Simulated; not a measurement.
# Sn7O16, r2SCAN: a self-consistent calculation at fixed positions

Program: an electronic-structure code (development build), plane waves with its own PAW datasets. The cell is a crystal's, with a point defect. It was generated, and needn't be a real material.

## Input

Lengths are in Å, energies in eV and positions fractional. Keys for the starting density, mixing and convergence are left out.

```yaml
crystal:
  lattice:
    - [4.75016886, 4.75016886, 0.0]
    - [-4.75016886, 4.75016886, 0.0]
    - [0.0, 0.0, 6.2702229]
  atoms:
    - { symbol: Sn, position: [0.0, 0.0, 0.5] }
    - { symbol: Sn, position: [0.5, 0.5, 0.0] }
    - { symbol: Sn, position: [0.5, 0.5, 0.5] }
    - { symbol: Sn, position: [0.5, 0.0, 0.25] }
    - { symbol: Sn, position: [0.5, 0.0, 0.75] }
    - { symbol: Sn, position: [0.0, 0.5, 0.25] }
    - { symbol: Sn, position: [0.0, 0.5, 0.75] }
    - { symbol: O, position: [0.308857898, 0.0, 0.0], spin: 0.1667 }
    - { symbol: O, position: [0.304, 0.0, 0.5] }
    - { symbol: O, position: [0.804, 0.5, 0.0] }
    - { symbol: O, position: [0.804, 0.5, 0.5] }
    - { symbol: O, position: [0.691142102, 0.0, 0.0], spin: 0.1667 }
    - { symbol: O, position: [0.696, 0.0, 0.5] }
    - { symbol: O, position: [0.196, 0.5, 0.0] }
    - { symbol: O, position: [0.196, 0.5, 0.5] }
    - { symbol: O, position: [0.5, 0.696, 0.25] }
    - { symbol: O, position: [0.5, 0.696, 0.75] }
    - { symbol: O, position: [0.0, 0.199124468, 0.253985291], spin: 0.1667 }
    - { symbol: O, position: [0.0, 0.199124468, 0.746014709], spin: 0.1667 }
    - { symbol: O, position: [0.5, 0.304, 0.25] }
    - { symbol: O, position: [0.5, 0.304, 0.75] }
    - { symbol: O, position: [0.0, 0.800875532, 0.253985291], spin: 0.1667 }
    - { symbol: O, position: [0.0, 0.800875532, 0.746014709], spin: 0.1667 }
kpoints:
  mp_grid: { grid: [3, 3, 3], shift: [0.5, 0.5, 0.5] }
magnetization:
  spin_polarized: true
scf:
  occupations: { method: fermi_dirac }
hamiltonian:
  pseudopotentials: { kind: paw }
  xc: r2scan
basis:
  ecutwfc: 500
total_charge: -3
```

## Result

- Free energy: -51333.1103 eV per cell, -2231.8744 eV per atom (its zero depends on the PAW datasets)
- Energy extrapolated to zero smearing: -51333.0422 eV per cell
- Valence electrons: 197
- k-points at the start of the run: 8
- Spin: collinear
- Total spin moment of the cell: about 1.0 μB

Electrons near each atom are the smooth valence density's integral over a sphere (radii in Å: Sn 1.40, O 0.95). The spheres may overlap, only waves up to 11 Å⁻¹ are summed, and the values aren't ionic charges. The spin moments are the program's own, from other spheres that don't overlap.

| Atom | Electrons | Spin moment, μB |
|---|---|---|
| Sn 1 | 12.83 | 0.00 |
| Sn 2 | 12.83 | 0.00 |
| Sn 3 | 12.86 | 0.00 |
| Sn 4 | 12.90 | 0.00 |
| Sn 5 | 12.90 | 0.00 |
| Sn 6 | 12.91 | 0.00 |
| Sn 7 | 12.91 | 0.00 |
| O 8 | 5.69 | 0.25 |
| O 9 | 5.86 | 0.00 |
| O 10 | 5.87 | 0.00 |
| O 11 | 5.87 | 0.01 |
| O 12 | 5.69 | 0.25 |
| O 13 | 5.86 | 0.00 |
| O 14 | 5.87 | 0.00 |
| O 15 | 5.87 | 0.01 |
| O 16 | 5.87 | 0.00 |
| O 17 | 5.87 | 0.00 |
| O 18 | 5.73 | 0.11 |
| O 19 | 5.73 | 0.11 |
| O 20 | 5.87 | 0.00 |
| O 21 | 5.87 | 0.00 |
| O 22 | 5.73 | 0.11 |
| O 23 | 5.73 | 0.11 |

Long-wave Fourier components of the smooth valence density, as its integral over the cell times exp(-iG·r), in electrons:

| h k l | d, Å | Re | Im |
|---|---|---|---|
| 0 1 0 | 6.718 | -12.2 | 0.00 |
| 1 0 0 | 6.718 | -11.9 | 0.00 |
| 0 0 1 | 6.270 | -12.2 | 0.00 |
| 1 1 0 | 4.750 | -11.3 | 0.00 |
| 1 -1 0 | 4.750 | -11.3 | 0.00 |
| 0 1 1 | 4.584 | -10.4 | 0.00 |
| 0 1 -1 | 4.584 | -10.4 | 0.00 |
| 1 0 1 | 4.584 | -11.3 | 0.00 |
| 1 0 -1 | 4.584 | -11.3 | 0.00 |
| 1 1 1 | 3.786 | -9.84 | 0.00 |
| 1 1 -1 | 3.786 | -9.84 | 0.00 |
| 1 -1 1 | 3.786 | -9.84 | 0.00 |
| 1 -1 -1 | 3.786 | -9.84 | 0.00 |
| 0 2 0 | 3.359 | 68.8 | 0.00 |

This state isn't known to be the ground state.
